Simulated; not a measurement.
# AlZn, r2SCAN: a self-consistent calculation at fixed positions

Program: an electronic-structure code (development build), plane waves with its own PAW datasets. The cell is a known structure type with other elements put in, then strained and with its atoms displaced. It was generated, and needn't be a real material.

## Input

Lengths are in Å, energies in eV and positions fractional. Keys for the starting density, mixing and convergence are left out.

```yaml
crystal:
  lattice:
    - [2.915346, 0.015878, -0.011724]
    - [0.015878, 2.871644, 0.018698]
    - [-0.014369, 0.022915, 3.572558]
  atoms:
    - { symbol: Al, position: [0.981177, 0.004311, 0.00314] }
    - { symbol: Zn, position: [0.494367, 0.467241, 0.507304] }
kpoints:
  mp_grid: { grid: [6, 6, 5], shift: [0.5, 0.0, 0.0] }
magnetization:
  spin_polarized: false
scf:
  occupations: { method: fermi_dirac }
  lower_state_search: "off"
hamiltonian:
  pseudopotentials: { kind: paw }
  xc: r2scan
basis:
  ecutwfc: 500
```

## Result

- Free energy: -3865.8845 eV per cell, -1932.9422 eV per atom (its zero depends on the PAW datasets)
- Energy extrapolated to zero smearing: -3865.8710 eV per cell
- Valence electrons: 15
- k-points at the start of the run: 90
- Spin: not polarised

Electrons near each atom are the smooth valence density's integral over a sphere (radii in Å: Al 1.40, Zn 1.40). The spheres may overlap, only waves up to 11 Å⁻¹ are summed, and the values aren't ionic charges.

| Atom | Electrons |
|---|---|
| Al 1 | 2.16 |
| Zn 2 | 11.44 |

Long-wave Fourier components of the smooth valence density, as its integral over the cell times exp(-iG·r), in electrons:

| h k l | d, Å | Re | Im |
|---|---|---|---|
| 0 0 1 | 3.572 | -8.30 | 0.41 |
| 1 0 0 | 2.915 | -7.91 | -0.24 |
| 0 1 0 | 2.871 | -7.70 | -1.71 |
| 1 0 -1 | 2.268 | 6.95 | 0.56 |
| 0 1 1 | 2.252 | 6.84 | 1.11 |
| 1 0 1 | 2.250 | 6.91 | -0.08 |
| 0 1 -1 | 2.224 | 6.62 | 1.72 |
| 1 1 0 | 2.057 | 6.14 | 1.54 |
| 1 -1 0 | 2.034 | 6.16 | -1.12 |
| 0 0 2 | 1.786 | 5.57 | -0.52 |
| 1 1 1 | 1.785 | -5.81 | -1.13 |
| 1 1 -1 | 1.780 | -5.67 | -1.65 |
| 1 -1 -1 | 1.779 | -5.86 | 0.69 |
| 1 -1 1 | 1.757 | -5.71 | 1.20 |

This state isn't known to be the ground state.
